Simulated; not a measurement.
# RbIO3SbMgCu, r2SCAN: a self-consistent calculation at fixed positions

Program: an electronic-structure code (development build), plane waves with its own PAW datasets. The cell is a stack of two films. It was generated, and needn't be a real material.

## Input

Lengths are in Å, energies in eV and positions fractional. Keys for the starting density, mixing and convergence are left out.

```yaml
crystal:
  lattice:
    - [4.325906, 0.020935, -0.008779]
    - [-0.020935, -4.322768, 0.078329]
    - [-0.0156, -0.139196, 7.928751]
  atoms:
    - { symbol: Rb, position: [0.548904, 0.854811, 0.15484] }
    - { symbol: I, position: [0.031863, 0.341531, 0.456278] }
    - { symbol: O, position: [0.514017, 0.351357, 0.438811] }
    - { symbol: O, position: [0.00302, 0.364087, 0.149863] }
    - { symbol: O, position: [0.022616, 0.901464, 0.447006] }
    - { symbol: Sb, position: [0.1892, 0.602264, 0.711782] }
    - { symbol: Mg, position: [0.696861, 0.096348, 0.726708] }
    - { symbol: Cu, position: [0.198985, 0.138231, 0.908109] }
kpoints:
  mp_grid: { grid: [4, 4, 3], shift: [0.0, 0.5, 0.5] }
magnetization:
  spin_polarized: true
scf:
  occupations: { method: fermi_dirac }
hamiltonian:
  pseudopotentials: { kind: paw }
  xc: r2scan
basis:
  ecutwfc: 500
```

## Result

- Free energy: -27560.0697 eV per cell, -3445.0087 eV per atom (its zero depends on the PAW datasets)
- Energy extrapolated to zero smearing: -27560.0214 eV per cell
- Valence electrons: 88
- k-points at the start of the run: 24
- Spin: collinear, with every site's spin moment under 0.01 μB

Electrons near each atom are the smooth valence density's integral over a sphere (radii in Å: Rb 1.40, I 1.40, O 0.95, Sb 1.40, Mg 1.40, Cu 1.40). The spheres may overlap, only waves up to 11 Å⁻¹ are summed, and the values aren't ionic charges.

| Atom | Electrons |
|---|---|
| Rb 1 | 7.48 |
| I 2 | 15.42 |
| O 3 | 5.61 |
| O 4 | 5.44 |
| O 5 | 5.70 |
| Sb 6 | 13.34 |
| Mg 7 | 8.94 |
| Cu 8 | 18.46 |

Long-wave Fourier components of the smooth valence density, as its integral over the cell times exp(-iG·r), in electrons:

| h k l | d, Å | Re | Im |
|---|---|---|---|
| 0 0 1 | 7.925 | -7.16 | 12.8 |
| 1 0 0 | 4.326 | 18.7 | -19.6 |
| 0 1 0 | 4.321 | 2.55 | -21.6 |
| 0 0 2 | 3.962 | 3.51 | 10.4 |
| 0 1 1 | 3.852 | 16.7 | 4.82 |
| 1 0 -1 | 3.803 | -18.4 | -9.36 |
| 1 0 1 | 3.791 | 3.86 | -6.73 |
| 0 1 -1 | 3.738 | 12.3 | -5.82 |
| 1 -1 0 | 3.072 | -2.26 | 13.3 |
| 1 1 0 | 3.042 | -10.0 | -4.52 |
| 0 1 2 | 2.974 | 17.1 | -4.63 |
| 1 0 -2 | 2.927 | -3.35 | -14.0 |
| 1 0 2 | 2.917 | 22.3 | 0.36 |
| 1 -1 -1 | 2.892 | 9.22 | -1.59 |

This state isn't known to be the ground state.
